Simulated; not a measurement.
# YFe3, PBE: a self-consistent calculation at fixed positions

Program: an electronic-structure code (development build), plane waves with its own PAW datasets. The cell is disordered. It was generated, and needn't be a real material.

## Input

Lengths are in Å, energies in eV and positions fractional. Keys for the starting density, mixing and convergence are left out.

```yaml
crystal:
  lattice:
    - [4.657229, -0.34363, 0.485332]
    - [0.485091, 3.188754, 0.825224]
    - [-0.438826, 0.458376, 4.093656]
  atoms:
    - { symbol: "Y", position: [0.362189, 0.524239, 0.396942] }
    - { symbol: Fe, position: [0.777953, 0.113409, 0.179623] }
    - { symbol: Fe, position: [0.649413, 0.800485, 0.794249] }
    - { symbol: Fe, position: [0.116288, 0.903064, 0.802278] }
kpoints:
  mp_grid: { grid: [4, 6, 5], shift: [0.5, 0.5, 0.5] }
magnetization:
  spin_polarized: false
scf:
  occupations: { method: fermi_dirac }
  lower_state_search: "off"
hamiltonian:
  pseudopotentials: { kind: paw }
  xc: pbe
basis:
  ecutwfc: 420
```

## Result

- Free energy: -17286.6067 eV per cell, -4321.6517 eV per atom (its zero depends on the PAW datasets)
- Energy extrapolated to zero smearing: -17286.4508 eV per cell
- Valence electrons: 59
- k-points at the start of the run: 60
- Spin: not polarised

Electrons near each atom are the smooth valence density's integral over a sphere (radii in Å: Y 1.40, Fe 1.40). The spheres may overlap, only waves up to 11 Å⁻¹ are summed, and the values aren't ionic charges.

| Atom | Electrons |
|---|---|
| Y 1 | 9.39 |
| Fe 2 | 15.84 |
| Fe 3 | 16.15 |
| Fe 4 | 15.89 |

Long-wave Fourier components of the smooth valence density, as its integral over the cell times exp(-iG·r), in electrons:

| h k l | d, Å | Re | Im |
|---|---|---|---|
| 1 0 0 | 4.666 | -0.58 | 9.50 |
| 0 0 1 | 3.898 | 7.82 | 8.92 |
| 0 1 0 | 3.117 | 16.7 | 11.0 |
| 1 0 -1 | 3.064 | -1.62 | 6.34 |
| 0 1 1 | 2.974 | -11.0 | 8.87 |
| 1 0 1 | 2.924 | 10.4 | 9.74 |
| 1 1 0 | 2.735 | 12.4 | 5.24 |
| 1 1 1 | 2.590 | 13.4 | -9.76 |
| 1 -1 0 | 2.470 | 5.10 | 10.5 |
| 1 -1 -1 | 2.433 | -12.7 | -11.0 |
| 2 0 0 | 2.333 | -11.4 | -11.7 |
| 0 1 -1 | 2.111 | 26.1 | -4.28 |
| 2 0 -1 | 2.045 | -23.7 | -12.0 |
| 1 1 -1 | 2.000 | -7.76 | 6.73 |

This state isn't known to be the ground state.
